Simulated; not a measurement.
# O2F4Sn4, PBE: a self-consistent calculation at fixed positions

Program: an electronic-structure code (development build), plane waves with its own PAW datasets. The cell is strained, with displaced atoms. It was generated, and needn't be a real material.

## Input

Lengths are in Å, energies in eV and positions fractional. Keys for the starting density, mixing and convergence are left out.

```yaml
crystal:
  lattice:
    - [4.782977, 4.172992, 0.017909]
    - [4.741615, -4.125381, 0.03598]
    - [0.685404, 0.014818, -5.156155]
  atoms:
    - { symbol: O, position: [0.357343, 0.398764, 0.730702] }
    - { symbol: O, position: [0.631304, 0.581436, 0.319068] }
    - { symbol: F, position: [0.853041, 0.486458, 0.783172] }
    - { symbol: F, position: [0.500815, 0.154867, 0.182653] }
    - { symbol: F, position: [0.168184, 0.524711, 0.173067] }
    - { symbol: F, position: [0.496945, 0.880628, 0.774621] }
    - { symbol: Sn, position: [0.285357, 0.691934, 0.550383] }
    - { symbol: Sn, position: [0.705576, 0.313604, 0.459049] }
    - { symbol: Sn, position: [0.212812, 0.238732, 0.012142] }
    - { symbol: Sn, position: [0.787573, 0.749355, 0.974916] }
kpoints:
  mp_grid: { grid: [3, 3, 4], shift: [0.5, 0.5, 0.5] }
magnetization:
  spin_polarized: false
scf:
  occupations: { method: fermi_dirac }
  lower_state_search: "off"
hamiltonian:
  pseudopotentials: { kind: paw }
  xc: pbe
basis:
  ecutwfc: 420
```

## Result

- Free energy: -28466.0792 eV per cell, -2846.6079 eV per atom (its zero depends on the PAW datasets)
- Energy extrapolated to zero smearing: -28466.0792 eV per cell
- Valence electrons: 96
- k-points at the start of the run: 18
- Spin: not polarised

Electrons near each atom are the smooth valence density's integral over a sphere (radii in Å: O 0.95, F 0.96, Sn 1.40). The spheres may overlap, only waves up to 11 Å⁻¹ are summed, and the values aren't ionic charges.

| Atom | Electrons |
|---|---|
| O 1 | 5.76 |
| O 2 | 5.79 |
| F 3 | 6.73 |
| F 4 | 6.70 |
| F 5 | 6.72 |
| F 6 | 6.67 |
| Sn 7 | 12.13 |
| Sn 8 | 12.54 |
| Sn 9 | 12.49 |
| Sn 10 | 12.19 |

Long-wave Fourier components of the smooth valence density, as its integral over the cell times exp(-iG·r), in electrons:

| h k l | d, Å | Re | Im |
|---|---|---|---|
| 1 0 0 | 6.264 | -13.7 | -1.04 |
| 0 1 0 | 6.206 | -21.9 | -1.01 |
| 0 0 1 | 5.160 | 5.77 | 3.05 |
| 1 1 0 | 4.724 | -11.6 | 1.12 |
| 1 0 1 | 4.164 | 11.4 | -2.18 |
| 1 -1 0 | 4.149 | -2.57 | -2.43 |
| 0 1 1 | 4.133 | -1.36 | -1.41 |
| 1 0 -1 | 3.823 | 8.44 | -3.38 |
| 0 1 -1 | 3.821 | 17.2 | -2.27 |
| 1 1 1 | 3.726 | -32.4 | -0.02 |
| 1 1 -1 | 3.284 | -44.6 | 6.76 |
| 1 -1 1 | 3.240 | 18.5 | -0.90 |
| 1 -1 -1 | 3.226 | 28.1 | 1.69 |
| 2 0 0 | 3.132 | -24.2 | -0.23 |

This state isn't known to be the ground state.
